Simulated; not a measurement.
# Pr4Sn2S10, r2SCAN: a self-consistent calculation at fixed positions

Program: an electronic-structure code (development build), plane waves with its own PAW datasets. The cell is strained, with displaced atoms. It was generated, and needn't be a real material.

## Input

Lengths are in Å, energies in eV and positions fractional. Keys for the starting density, mixing and convergence are left out.

```yaml
crystal:
  lattice:
    - [7.928638, 0.003628, 0.007429]
    - [0.005203, 11.231787, 0.0442]
    - [0.003749, 0.015553, 3.977925]
  atoms:
    - { symbol: Pr, position: [0.434935, 0.148633, 0.541719] }
    - { symbol: Pr, position: [0.590295, 0.838274, 0.543309] }
    - { symbol: Pr, position: [0.934192, 0.333711, 0.468825] }
    - { symbol: Pr, position: [0.078562, 0.673256, 0.501383] }
    - { symbol: Sn, position: [0.008817, 0.006648, 0.952439] }
    - { symbol: Sn, position: [0.488502, 0.519068, 0.020174] }
    - { symbol: S, position: [0.825292, 0.070005, 0.515204] }
    - { symbol: S, position: [0.189877, 0.925447, 0.504366] }
    - { symbol: S, position: [0.301296, 0.425063, 0.485683] }
    - { symbol: S, position: [0.703771, 0.566981, 0.482951] }
    - { symbol: S, position: [0.161864, 0.198788, 0.975758] }
    - { symbol: S, position: [0.848579, 0.810453, 0.991045] }
    - { symbol: S, position: [0.647866, 0.316585, 0.009254] }
    - { symbol: S, position: [0.365926, 0.702496, 0.006915] }
    - { symbol: S, position: [0.496347, 0.99848, 0.001765] }
    - { symbol: S, position: [0.000817, 0.504183, 0.991666] }
kpoints:
  mp_grid: { grid: [3, 2, 5], shift: [0.0, 0.0, 0.0] }
magnetization:
  spin_polarized: false
scf:
  occupations: { method: fermi_dirac, width: 0.0235 }
  lower_state_search: standard
hamiltonian:
  pseudopotentials: { kind: paw }
  xc: r2scan
basis:
  ecutwfc: 500
```

## Result

- Free energy: -48949.4230 eV per cell, -3059.3389 eV per atom (its zero depends on the PAW datasets)
- Energy extrapolated to zero smearing: -48949.3680 eV per cell
- Valence electrons: 140
- k-points at the start of the run: 16
- Spin: not polarised

Electrons near each atom are the smooth valence density's integral over a sphere (radii in Å: Pr 1.40, Sn 1.40, S 1.32). The spheres may overlap, only waves up to 11 Å⁻¹ are summed, and the values aren't ionic charges.

| Atom | Electrons |
|---|---|
| Pr 1 | 10.37 |
| Pr 2 | 10.36 |
| Pr 3 | 10.29 |
| Pr 4 | 10.30 |
| Sn 5 | 12.31 |
| Sn 6 | 12.25 |
| S 7 | 5.41 |
| S 8 | 5.37 |
| S 9 | 5.28 |
| S 10 | 5.30 |
| S 11 | 5.40 |
| S 12 | 5.42 |
| S 13 | 5.31 |
| S 14 | 5.49 |
| S 15 | 5.55 |
| S 16 | 5.42 |

Long-wave Fourier components of the smooth valence density, as its integral over the cell times exp(-iG·r), in electrons:

| h k l | d, Å | Re | Im |
|---|---|---|---|
| 0 1 0 | 11.232 | 1.81 | 2.03 |
| 1 0 0 | 7.929 | 0.72 | -1.01 |
| 1 1 0 | 6.480 | 4.30 | -1.84 |
| 1 -1 0 | 6.474 | 5.81 | 2.09 |
| 0 2 0 | 5.616 | 12.3 | -2.17 |
| 1 2 0 | 4.585 | -11.8 | 1.80 |
| 1 -2 0 | 4.581 | 9.06 | -3.42 |
| 0 0 1 | 3.978 | -3.00 | 4.63 |
| 2 0 0 | 3.964 | 29.3 | -0.72 |
| 0 1 1 | 3.759 | -2.04 | 8.52 |
| 0 3 0 | 3.744 | 0.79 | -0.82 |
| 0 1 -1 | 3.740 | -0.48 | -7.60 |
| 2 1 0 | 3.739 | 11.9 | -1.90 |
| 2 -1 0 | 3.737 | -9.77 | -1.00 |

This state isn't known to be the ground state.
